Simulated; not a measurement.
# In2HgS4, r2SCAN: a self-consistent calculation at fixed positions

Program: an electronic-structure code (development build), plane waves with its own PAW datasets. The cell is a known structure type with other elements put in, then strained and with its atoms displaced. It was generated, and needn't be a real material.

## Input

Lengths are in Å, energies in eV and positions fractional. Keys for the starting density, mixing and convergence are left out.

```yaml
crystal:
  lattice:
    - [-0.203796, 5.524535, 0.20274]
    - [5.661425, -0.203796, -0.00259]
    - [2.731404, 2.457663, -5.613153]
  atoms:
    - { symbol: In, position: [0.748657, 0.240502, 0.507071] }
    - { symbol: Hg, position: [0.011227, 0.065048, 0.994044] }
    - { symbol: S, position: [0.413606, 0.422404, 0.67533] }
    - { symbol: S, position: [0.620019, 0.118929, 0.23704] }
    - { symbol: S, position: [0.954543, 0.925034, 0.657268] }
    - { symbol: S, position: [0.175328, 0.65415, 0.258878] }
    - { symbol: In, position: [0.486051, 0.558269, 0.97895] }
kpoints:
  mp_grid: { grid: [4, 4, 3], shift: [0.0, 0.5, 0.5] }
magnetization:
  spin_polarized: false
scf:
  occupations: { method: fermi_dirac }
  lower_state_search: "off"
hamiltonian:
  pseudopotentials: { kind: paw }
  xc: r2scan
basis:
  ecutwfc: 500
```

## Result

- Free energy: -28677.7212 eV per cell, -4096.8173 eV per atom (its zero depends on the PAW datasets)
- Energy extrapolated to zero smearing: -28677.7211 eV per cell
- Valence electrons: 70
- k-points at the start of the run: 24
- Spin: not polarised

Electrons near each atom are the smooth valence density's integral over a sphere (radii in Å: In 1.40, Hg 1.40, S 1.32). The spheres may overlap, only waves up to 11 Å⁻¹ are summed, and the values aren't ionic charges.

| Atom | Electrons |
|---|---|
| In 1 | 11.65 |
| Hg 2 | 18.59 |
| S 3 | 5.35 |
| S 4 | 5.35 |
| S 5 | 5.33 |
| S 6 | 5.26 |
| In 7 | 11.35 |

Long-wave Fourier components of the smooth valence density, as the integral over the cell of the density times exp(-iG·r), in electrons:

| h k l | d, Å | Re | Im |
|---|---|---|---|
| 0 0 1 | 5.702 | 12.4 | 1.22 |
| 1 0 0 | 5.102 | 5.53 | 6.22 |
| 0 1 0 | 5.069 | 7.08 | -12.6 |
| 0 1 1 | 5.057 | 6.18 | 5.02 |
| 1 0 1 | 4.822 | 5.18 | -10.6 |
| 1 -1 0 | 4.094 | 13.4 | 9.66 |
| 1 1 1 | 3.806 | 12.6 | -8.05 |
| 1 -1 -1 | 3.410 | 25.2 | -5.23 |
| 1 -1 1 | 3.247 | 24.6 | 19.8 |
| 1 1 0 | 3.244 | 32.4 | 2.47 |
| 1 0 -1 | 3.239 | 5.04 | -9.43 |
| 0 1 -1 | 3.158 | 3.44 | 6.03 |
| 0 1 2 | 3.149 | 3.89 | -12.1 |
| 1 1 2 | 3.092 | 28.3 | -15.5 |

This state isn't known to be the ground state.
